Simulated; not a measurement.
# Li3Ba2OsO6Ca4C6H2, a composed functional: a self-consistent calculation at fixed positions

Program: an electronic-structure code (development build), plane waves with its own PAW datasets. The cell is a stack of two films. It was generated, and needn't be a real material.

## Input

Lengths are in Å, energies in eV and positions fractional. Keys for the starting density, mixing and convergence are left out.

```yaml
crystal:
  lattice:
    - [6.360737, 0.059699, 0.122732]
    - [-0.059699, -6.107538, -0.039383]
    - [0.164462, 0.052774, 8.362432]
  atoms:
    - { symbol: Li, position: [0.04997, 0.654532, 0.092644] }
    - { symbol: Ba, position: [0.563681, 0.639305, 0.298622] }
    - { symbol: Ba, position: [0.038972, 0.147574, 0.289836] }
    - { symbol: Os, position: [0.557252, 0.156709, 0.093555] }
    - { symbol: O, position: [0.313707, 0.392204, 0.100525] }
    - { symbol: O, position: [0.806743, 0.376555, 0.087059] }
    - { symbol: O, position: [0.792892, 0.905284, 0.099075] }
    - { symbol: O, position: [0.331103, 0.930996, 0.093973] }
    - { symbol: O, position: [0.561224, 0.151023, 0.270764] }
    - { symbol: O, position: [0.055779, 0.634861, 0.30999] }
    - { symbol: Ca, position: [0.545263, 0.263515, 0.818803] }
    - { symbol: Ca, position: [0.037812, 0.38961, 0.824581] }
    - { symbol: Ca, position: [0.177481, 0.885983, 0.827326] }
    - { symbol: Ca, position: [0.662457, 0.748207, 0.827922] }
    - { symbol: C, position: [0.985167, 0.719381, 0.548613] }
    - { symbol: C, position: [0.500629, 0.941439, 0.568054] }
    - { symbol: C, position: [0.717122, 0.428752, 0.55607] }
    - { symbol: C, position: [0.206531, 0.229141, 0.560477] }
    - { symbol: C, position: [0.357574, 0.074851, 0.55993] }
    - { symbol: C, position: [0.854149, 0.576676, 0.565475] }
    - { symbol: Li, position: [0.855456, 0.068625, 0.560206] }
    - { symbol: Li, position: [0.350427, 0.572437, 0.547368] }
    - { symbol: H, position: [0.854254, 0.082685, 0.833598] }
    - { symbol: H, position: [0.36661, 0.554545, 0.819024] }
kpoints:
  mp_grid: { grid: [3, 3, 2], shift: [0.0, 0.0, 0.0] }
magnetization:
  spin_polarized: false
scf:
  occupations: { method: fermi_dirac }
  lower_state_search: "off"
hamiltonian:
  pseudopotentials: { kind: paw }
  xc: { exchange: r2scan, correlation: pbesol }
basis:
  ecutwfc: 500
```

## Result

- Free energy: -36236.8033 eV per cell, -1509.8668 eV per atom (its zero depends on the PAW datasets)
- Energy extrapolated to zero smearing: -36236.6483 eV per cell
- Valence electrons: 147
- k-points at the start of the run: 10
- Spin: not polarised

Electrons near each atom are the smooth valence density's integral over a sphere (radii in Å: Li 1.40, Ba 1.40, Os 1.40, O 0.95, Ca 1.40, C 1.06, H 0.66). The spheres may overlap, only waves up to 11 Å⁻¹ are summed, and the values aren't ionic charges.

| Atom | Electrons |
|---|---|
| Li 1 | 3.15 |
| Ba 2 | 7.40 |
| Ba 3 | 7.42 |
| Os 4 | 16.60 |
| O 5 | 5.60 |
| O 6 | 5.65 |
| O 7 | 5.63 |
| O 8 | 5.68 |
| O 9 | 6.26 |
| O 10 | 5.49 |
| Ca 11 | 8.77 |
| Ca 12 | 8.53 |
| Ca 13 | 8.49 |
| Ca 14 | 8.49 |
| C 15 | 4.29 |
| C 16 | 4.32 |
| C 17 | 4.29 |
| C 18 | 4.09 |
| C 19 | 4.77 |
| C 20 | 5.13 |
| Li 21 | 2.90 |
| Li 22 | 2.85 |
| H 23 | 0.68 |
| H 24 | 0.70 |

Long-wave Fourier components of the smooth valence density, as its integral over the cell times exp(-iG·r), in electrons:

| h k l | d, Å | Re | Im |
|---|---|---|---|
| 0 0 1 | 8.357 | 17.1 | -6.42 |
| 1 0 0 | 6.356 | -11.9 | 6.33 |
| 0 1 0 | 6.106 | 5.65 | -12.0 |
| 1 0 1 | 5.156 | -7.54 | 8.66 |
| 1 0 -1 | 4.967 | -13.3 | -1.35 |
| 0 1 -1 | 4.959 | 12.7 | -5.33 |
| 0 1 1 | 4.902 | 1.11 | -13.2 |
| 1 -1 0 | 4.446 | -13.2 | -15.5 |
| 1 1 0 | 4.363 | -12.0 | 8.28 |
| 0 0 2 | 4.179 | -5.79 | -13.5 |
| 1 -1 1 | 3.985 | -7.93 | 2.58 |
| 1 1 1 | 3.896 | 11.6 | 9.71 |
| 1 -1 -1 | 3.868 | -9.68 | -6.35 |
| 1 1 -1 | 3.839 | -9.39 | 12.6 |

This state isn't known to be the ground state.
